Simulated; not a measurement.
# Mo2O6Ba2, r2SCAN: a self-consistent calculation at fixed positions

Program: an electronic-structure code (development build), plane waves with its own PAW datasets. The cell is a known structure type with other elements put in, at an estimated volume. It was generated, and needn't be a real material.

## Input

Lengths are in Å, energies in eV and positions fractional. Keys for the starting density, mixing and convergence are left out.

```yaml
crystal:
  lattice:
    - [4.07295359, 0.0, 0.0]
    - [0.0, 4.07295359, 0.0]
    - [0.0, 0.0, 8.14590718]
  atoms:
    - { symbol: Mo, position: [0.0, 0.0, 0.0], spin: 2.0 }
    - { symbol: Mo, position: [0.0, 0.0, 0.5], spin: 2.0 }
    - { symbol: O, position: [0.5, 0.0, 0.0] }
    - { symbol: O, position: [0.5, 0.0, 0.5] }
    - { symbol: O, position: [0.0, 0.5, 0.0] }
    - { symbol: O, position: [0.0, 0.5, 0.5] }
    - { symbol: O, position: [0.0, 0.0, 0.25] }
    - { symbol: O, position: [0.0, 0.0, 0.75] }
    - { symbol: Ba, position: [0.5, 0.5, 0.25] }
    - { symbol: Ba, position: [0.5, 0.5, 0.75] }
kpoints:
  mp_grid: { grid: [5, 5, 3], shift: [0.5, 0.5, 0.5] }
magnetization:
  spin_polarized: true
scf:
  occupations: { method: fermi_dirac }
hamiltonian:
  pseudopotentials: { kind: paw }
  xc: r2scan
basis:
  ecutwfc: 500
```

## Result

- Free energy: -25286.3603 eV per cell, -2528.6360 eV per atom (its zero depends on the PAW datasets)
- Energy extrapolated to zero smearing: -25286.3036 eV per cell
- Valence electrons: 84
- k-points at the start of the run: 38 (the crystal's symmetry wasn't imposed)
- Spin: collinear
- Total spin moment of the cell: about 0.0 μB

Electrons near each atom are the smooth valence density's integral over a sphere (radii in Å: Mo 1.40, O 0.95, Ba 1.40). The spheres may overlap, only waves up to 11 Å⁻¹ are summed, and the values aren't ionic charges. The spin moments are the program's own, from other spheres that don't overlap.

| Atom | Electrons | Spin moment, μB |
|---|---|---|
| Mo 1 | 13.03 | -0.78 |
| Mo 2 | 13.03 | 0.78 |
| O 3 | 5.75 | -0.02 |
| O 4 | 5.75 | 0.02 |
| O 5 | 5.75 | -0.02 |
| O 6 | 5.75 | 0.02 |
| O 7 | 5.75 | 0.00 |
| O 8 | 5.75 | 0.00 |
| Ba 9 | 7.40 | 0.00 |
| Ba 10 | 7.40 | 0.00 |

Long-wave Fourier components of the smooth valence density, as its integral over the cell times exp(-iG·r), in electrons:

| h k l | d, Å | Re | Im |
|---|---|---|---|
| 0 0 2 | 4.073 | 19.1 | 0.00 |
| 0 1 0 | 4.073 | 19.1 | 0.00 |
| 1 0 0 | 4.073 | 19.1 | 0.00 |
| 0 1 2 | 2.880 | 12.0 | 0.00 |
| 0 1 -2 | 2.880 | 12.0 | 0.00 |
| 1 0 2 | 2.880 | 12.0 | 0.00 |
| 1 0 -2 | 2.880 | 12.0 | 0.00 |
| 1 1 0 | 2.880 | 12.0 | 0.00 |
| 1 -1 0 | 2.880 | 12.0 | 0.00 |
| 1 1 2 | 2.352 | -14.6 | 0.00 |
| 1 1 -2 | 2.352 | -14.6 | 0.00 |
| 1 -1 2 | 2.352 | -14.6 | 0.00 |
| 1 -1 -2 | 2.352 | -14.6 | 0.00 |
| 0 0 4 | 2.037 | 29.6 | 0.00 |

This state isn't known to be the ground state.
